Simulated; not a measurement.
# Pb2Ga2S4, PBE: a self-consistent calculation at fixed positions

Program: an electronic-structure code (development build), plane waves with its own PAW datasets. The cell is a known structure type with other elements put in, then strained and with its atoms displaced. It was generated, and needn't be a real material.

## Input

Lengths are in Å, energies in eV and positions fractional. Keys for the starting density, mixing and convergence are left out.

```yaml
crystal:
  lattice:
    - [0.007526, 6.0474, -0.130446]
    - [6.159878, 0.007526, 0.026948]
    - [3.05963, 3.143985, -5.47507]
  atoms:
    - { symbol: Pb, position: [0.076238, 0.033555, 0.003415] }
    - { symbol: Pb, position: [0.73506, 0.254395, 0.522719] }
    - { symbol: Ga, position: [0.468797, 0.502651, 0.9586] }
    - { symbol: Ga, position: [0.218955, 0.72338, 0.508369] }
    - { symbol: S, position: [0.33362, 0.399703, 0.783561] }
    - { symbol: S, position: [0.597916, 0.129067, 0.255503] }
    - { symbol: S, position: [0.861154, 0.826461, 0.752839] }
    - { symbol: S, position: [0.133536, 0.634958, 0.271228] }
kpoints:
  mp_grid: { grid: [4, 4, 4], shift: [0.0, 0.0, 0.5] }
magnetization:
  spin_polarized: false
scf:
  occupations: { method: fermi_dirac }
  lower_state_search: "off"
hamiltonian:
  pseudopotentials: { kind: paw }
  xc: pbe
basis:
  ecutwfc: 420
```

## Result

- Free energy: -34985.4398 eV per cell, -4373.1800 eV per atom (its zero depends on the PAW datasets)
- Energy extrapolated to zero smearing: -34985.3732 eV per cell
- Valence electrons: 78
- k-points at the start of the run: 32
- Spin: not polarised

Electrons near each atom are the smooth valence density's integral over a sphere (radii in Å: Pb 1.40, Ga 1.40, S 1.32). The spheres may overlap, only waves up to 11 Å⁻¹ are summed, and the values aren't ionic charges.

| Atom | Electrons |
|---|---|
| Pb 1 | 12.32 |
| Pb 2 | 12.01 |
| Ga 3 | 12.16 |
| Ga 4 | 12.09 |
| S 5 | 5.90 |
| S 6 | 5.18 |
| S 7 | 5.29 |
| S 8 | 5.47 |

Long-wave Fourier components of the smooth valence density, as its integral over the cell times exp(-iG·r), in electrons:

| h k l | d, Å | Re | Im |
|---|---|---|---|
| 0 0 1 | 5.419 | 0.06 | 4.74 |
| 1 0 1 | 5.378 | -3.58 | -9.08 |
| 0 1 0 | 5.376 | -3.93 | -0.56 |
| 0 1 1 | 5.335 | 1.13 | -8.00 |
| 1 0 0 | 5.184 | -0.11 | -8.40 |
| 1 1 1 | 4.320 | -2.64 | -6.05 |
| 1 -1 0 | 4.308 | -0.83 | -2.02 |
| 1 -1 1 | 3.435 | 34.8 | 14.2 |
| 1 1 2 | 3.419 | 30.3 | -11.1 |
| 1 1 0 | 3.338 | 31.3 | 12.6 |
| 1 -1 -1 | 3.313 | 37.2 | -11.1 |
| 1 0 2 | 3.162 | 3.67 | -11.1 |
| 0 1 -1 | 3.129 | 0.40 | 0.26 |
| 0 1 2 | 3.104 | -2.64 | -6.79 |

This state isn't known to be the ground state.
